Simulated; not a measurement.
# N2Sb4, PBE: a self-consistent calculation at fixed positions

Program: an electronic-structure code (development build), plane waves with its own PAW datasets. The cell is a known structure type with other elements put in, at an estimated volume. It was generated, and needn't be a real material.

## Input

Lengths are in Å, energies in eV and positions fractional. Keys for the starting density, mixing and convergence are left out.

```yaml
crystal:
  lattice:
    - [1.634113, 2.830365, 0.0]
    - [-1.634113, 2.830365, 0.0]
    - [0.0, 0.0, 12.980749]
  atoms:
    - { symbol: "N", position: [0.33333, 0.33334, 0.25] }
    - { symbol: "N", position: [0.66666, 0.66667, 0.75] }
    - { symbol: Sb, position: [0.33333, 0.33334, 0.621] }
    - { symbol: Sb, position: [0.66666, 0.66667, 0.121] }
    - { symbol: Sb, position: [0.33333, 0.33334, 0.879] }
    - { symbol: Sb, position: [0.66667, 0.66667, 0.379] }
kpoints:
  mp_grid: { grid: [6, 6, 2], shift: [0.0, 0.0, 0.0] }
magnetization:
  spin_polarized: false
scf:
  occupations: { method: gaussian, width: 0.1091 }
  lower_state_search: "off"
hamiltonian:
  pseudopotentials: { kind: paw }
  xc: pbe
basis:
  ecutwfc: 420
```

## Result

- Free energy: -26701.2045 eV per cell, -4450.2008 eV per atom (its zero depends on the PAW datasets)
- Energy extrapolated to zero smearing: -26701.1928 eV per cell
- Valence electrons: 70
- k-points at the start of the run: 14
- Spin: not polarised

Electrons near each atom are the smooth valence density's integral over a sphere (radii in Å: N 1.02, Sb 1.40). The spheres may overlap, only waves up to 11 Å⁻¹ are summed, and the values aren't ionic charges.

| Atom | Electrons |
|---|---|
| N 1 | 4.56 |
| N 2 | 4.56 |
| Sb 3 | 12.92 |
| Sb 4 | 12.92 |
| Sb 5 | 12.92 |
| Sb 6 | 12.92 |

Long-wave Fourier components of the smooth valence density, as its integral over the cell times exp(-iG·r), in electrons:

| h k l | d, Å | Re | Im |
|---|---|---|---|
| 0 0 2 | 6.490 | -6.59 | 0.00 |
| 0 0 4 | 3.245 | -30.1 | 0.00 |
| 1 1 0 | 2.830 | -19.8 | 0.00 |
| 0 1 0 | 2.830 | -19.8 | 0.00 |
| 1 0 0 | 2.830 | -19.8 | 0.00 |
| 1 1 1 | 2.765 | -14.1 | 0.00 |
| 1 1 -1 | 2.765 | 14.1 | 0.00 |
| 0 1 1 | 2.765 | 14.1 | 0.00 |
| 0 1 -1 | 2.765 | -14.1 | 0.00 |
| 1 0 1 | 2.765 | 14.1 | 0.00 |
| 1 0 -1 | 2.765 | -14.1 | 0.00 |
| 1 1 2 | 2.594 | 2.13 | 0.00 |
| 1 1 -2 | 2.594 | 2.13 | 0.00 |
| 0 1 2 | 2.594 | 2.13 | 0.00 |

This state isn't known to be the ground state.
